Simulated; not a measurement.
# H2Al2Ni, PBE: a self-consistent calculation at fixed positions

Program: an electronic-structure code (development build), plane waves with its own PAW datasets. The cell is a known structure type with other elements put in, then strained and with its atoms displaced. It was generated, and needn't be a real material.

## Input

Lengths are in Å, energies in eV and positions fractional. Keys for the starting density, mixing and convergence are left out.

```yaml
crystal:
  lattice:
    - [1.922364, 3.48672, -0.031912]
    - [-2.089007, 3.582931, -0.037742]
    - [0.006083, -0.041958, 4.078917]
  atoms:
    - { symbol: H, position: [0.352946, 0.320318, 0.104572] }
    - { symbol: H, position: [0.66732, 0.673191, 0.897615] }
    - { symbol: Al, position: [0.330314, 0.332046, 0.463705] }
    - { symbol: Al, position: [0.67986, 0.670392, 0.538591] }
    - { symbol: Ni, position: [0.996973, 0.012606, 0.998807] }
kpoints:
  mp_grid: { grid: [5, 5, 5], shift: [0.5, 0.5, 0.0] }
magnetization:
  spin_polarized: false
scf:
  occupations: { method: fermi_dirac }
  lower_state_search: "off"
hamiltonian:
  pseudopotentials: { kind: paw }
  xc: pbe
basis:
  ecutwfc: 420
```

## Result

- Free energy: -6941.5780 eV per cell, -1388.3156 eV per atom (its zero depends on the PAW datasets)
- Energy extrapolated to zero smearing: -6941.5145 eV per cell
- Valence electrons: 26
- k-points at the start of the run: 63
- Spin: not polarised

Electrons near each atom are the smooth valence density's integral over a sphere (radii in Å: H 0.66, Al 1.40, Ni 1.38). The spheres may overlap, only waves up to 11 Å⁻¹ are summed, and the values aren't ionic charges.

| Atom | Electrons |
|---|---|
| H 1 | 0.70 |
| H 2 | 0.71 |
| Al 3 | 2.63 |
| Al 4 | 2.63 |
| Ni 5 | 17.03 |

Long-wave Fourier components of the smooth valence density, as its integral over the cell times exp(-iG·r), in electrons:

| h k l | d, Å | Re | Im |
|---|---|---|---|
| 0 0 1 | 4.078 | 14.1 | 0.13 |
| 0 1 0 | 3.559 | 13.0 | -1.17 |
| 1 1 0 | 3.531 | 12.7 | -0.80 |
| 1 0 0 | 3.417 | 12.8 | 0.36 |
| 0 1 -1 | 2.698 | 13.5 | -1.11 |
| 1 1 -1 | 2.696 | 11.8 | -0.83 |
| 0 1 1 | 2.666 | 11.6 | -0.94 |
| 1 1 1 | 2.643 | 13.3 | -0.70 |
| 1 0 -1 | 2.629 | 13.1 | 0.14 |
| 1 0 1 | 2.609 | 11.4 | 0.43 |
| 1 2 0 | 2.073 | 11.5 | -1.52 |
| 0 0 2 | 2.039 | 10.8 | 0.16 |
| 1 -1 0 | 2.004 | 11.1 | 0.96 |
| 2 1 0 | 1.989 | 11.1 | -0.51 |

This state isn't known to be the ground state.
